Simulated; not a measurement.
# Cs2MoCl6, PBE: a self-consistent calculation at fixed positions

Program: an electronic-structure code (development build), plane waves with its own PAW datasets. The cell is a known structure type with other elements put in, at an estimated volume. It was generated, and needn't be a real material.

## Input

Lengths are in Å, energies in eV and positions fractional. Keys for the starting density, mixing and convergence are left out.

```yaml
crystal:
  lattice:
    - [0.0, 5.18007, 5.18007]
    - [5.18007, 0.0, 5.18007]
    - [5.18007, 5.18007, 0.0]
  atoms:
    - { symbol: Cs, position: [0.25, 0.25, 0.25] }
    - { symbol: Cs, position: [0.75, 0.75, 0.75] }
    - { symbol: Mo, position: [0.0, 0.0, 0.0] }
    - { symbol: Cl, position: [0.7669, 0.2331, 0.2331] }
    - { symbol: Cl, position: [0.2331, 0.7669, 0.2331] }
    - { symbol: Cl, position: [0.2331, 0.7669, 0.7669] }
    - { symbol: Cl, position: [0.7669, 0.2331, 0.7669] }
    - { symbol: Cl, position: [0.2331, 0.2331, 0.7669] }
    - { symbol: Cl, position: [0.7669, 0.7669, 0.2331] }
kpoints:
  mp_grid: { grid: [3, 3, 3], shift: [0.0, 0.0, 0.0] }
magnetization:
  spin_polarized: false
scf:
  occupations: { method: fermi_dirac, width: 0.0429 }
  lower_state_search: "off"
hamiltonian:
  pseudopotentials: { kind: paw }
  xc: pbe
basis:
  ecutwfc: 420
```

## Result

- Free energy: -22787.2666 eV per cell, -2531.9185 eV per atom (its zero depends on the PAW datasets)
- Energy extrapolated to zero smearing: -22787.2147 eV per cell
- Valence electrons: 74
- k-points at the start of the run: 4
- Spin: not polarised

Electrons near each atom are the smooth valence density's integral over a sphere (radii in Å: Cs 1.40, Mo 1.40, Cl 1.28). The spheres may overlap, only waves up to 11 Å⁻¹ are summed, and the values aren't ionic charges.

| Atom | Electrons |
|---|---|
| Cs 1 | 6.69 |
| Cs 2 | 6.69 |
| Mo 3 | 12.49 |
| Cl 4 | 6.22 |
| Cl 5 | 6.22 |
| Cl 6 | 6.22 |
| Cl 7 | 6.22 |
| Cl 8 | 6.22 |
| Cl 9 | 6.22 |

Long-wave Fourier components of the smooth valence density, as its integral over the cell times exp(-iG·r), in electrons:

| h k l | d, Å | Re | Im |
|---|---|---|---|
| 0 0 1 | 5.981 | 15.4 | 0.00 |
| 0 1 0 | 5.981 | 15.4 | 0.00 |
| 1 0 0 | 5.981 | 15.4 | 0.00 |
| 1 1 1 | 5.981 | 15.4 | 0.00 |
| 0 1 1 | 5.180 | 10.6 | 0.00 |
| 1 0 1 | 5.180 | 10.6 | 0.00 |
| 1 1 0 | 5.180 | 10.6 | 0.00 |
| 0 1 -1 | 3.663 | 8.86 | 0.00 |
| 1 0 -1 | 3.663 | 8.86 | 0.00 |
| 1 1 2 | 3.663 | 8.86 | 0.00 |
| 1 2 1 | 3.663 | 8.86 | 0.00 |
| 1 -1 0 | 3.663 | 8.86 | 0.00 |
| 2 1 1 | 3.663 | 8.86 | 0.00 |
| 0 1 2 | 3.124 | 7.09 | 0.00 |

This state isn't known to be the ground state.
